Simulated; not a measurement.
# H6Sr2CuW, r2SCAN: a self-consistent calculation at fixed positions

Program: an electronic-structure code (development build), plane waves with its own PAW datasets. The cell is a known structure type with other elements put in, at an estimated volume. It was generated, and needn't be a real material.

## Input

Lengths are in Å, energies in eV and positions fractional. Keys for the starting density, mixing and convergence are left out.

```yaml
crystal:
  lattice:
    - [0.0, 5.290729, 0.0]
    - [5.290729, 0.0, 0.0]
    - [2.645364, 2.645364, -4.101001]
  atoms:
    - { symbol: H, position: [0.2261, 0.2261, 0.5478] }
    - { symbol: H, position: [0.7739, 0.7739, 0.4522] }
    - { symbol: Sr, position: [0.75, 0.25, 0.5] }
    - { symbol: Sr, position: [0.25, 0.75, 0.5] }
    - { symbol: H, position: [0.2872, 0.207, 0.0] }
    - { symbol: H, position: [0.207, 0.7128, 0.0] }
    - { symbol: H, position: [0.7128, 0.793, 0.0] }
    - { symbol: H, position: [0.793, 0.2872, 0.0] }
    - { symbol: Cu, position: [0.5, 0.5, 0.0] }
    - { symbol: W, position: [0.0, 0.0, 0.0] }
kpoints:
  mp_grid: { grid: [4, 4, 5], shift: [0.0, 0.0, 0.5] }
magnetization:
  spin_polarized: false
scf:
  occupations: { method: fermi_dirac, width: 0.011 }
  lower_state_search: "off"
hamiltonian:
  pseudopotentials: { kind: paw }
  xc: r2scan
basis:
  ecutwfc: 500
```

## Result

- Free energy: -24235.6451 eV per cell, -2423.5645 eV per atom (its zero depends on the PAW datasets)
- Energy extrapolated to zero smearing: -24235.6413 eV per cell
- Valence electrons: 59
- k-points at the start of the run: 42
- Spin: not polarised

Electrons near each atom are the smooth valence density's integral over a sphere (radii in Å: H 0.66, Sr 1.40, Cu 1.40, W 1.40). The spheres may overlap, only waves up to 11 Å⁻¹ are summed, and the values aren't ionic charges.

| Atom | Electrons |
|---|---|
| H 1 | 0.69 |
| H 2 | 0.69 |
| Sr 3 | 8.08 |
| Sr 4 | 8.08 |
| H 5 | 0.69 |
| H 6 | 0.69 |
| H 7 | 0.69 |
| H 8 | 0.69 |
| Cu 9 | 18.36 |
| W 10 | 12.63 |

Long-wave Fourier components of the smooth valence density, as its integral over the cell times exp(-iG·r), in electrons:

| h k l | d, Å | Re | Im |
|---|---|---|---|
| 0 1 0 | 4.446 | -5.94 | 0.00 |
| 0 1 1 | 4.446 | -5.94 | 0.00 |
| 1 0 0 | 4.446 | -5.94 | 0.00 |
| 1 0 1 | 4.446 | -5.94 | 0.00 |
| 0 0 1 | 4.101 | 15.3 | 0.00 |
| 1 1 1 | 3.741 | 14.8 | 0.00 |
| 1 -1 0 | 3.741 | 14.8 | 0.00 |
| 1 1 2 | 2.764 | 27.6 | 0.00 |
| 1 -1 1 | 2.764 | 27.6 | 0.00 |
| 1 -1 -1 | 2.764 | 27.5 | 0.00 |
| 1 1 0 | 2.764 | 27.6 | 0.00 |
| 0 2 1 | 2.645 | 26.9 | 0.00 |
| 2 0 1 | 2.645 | 26.9 | 0.00 |
| 0 1 -1 | 2.429 | -8.18 | 0.00 |

This state isn't known to be the ground state.
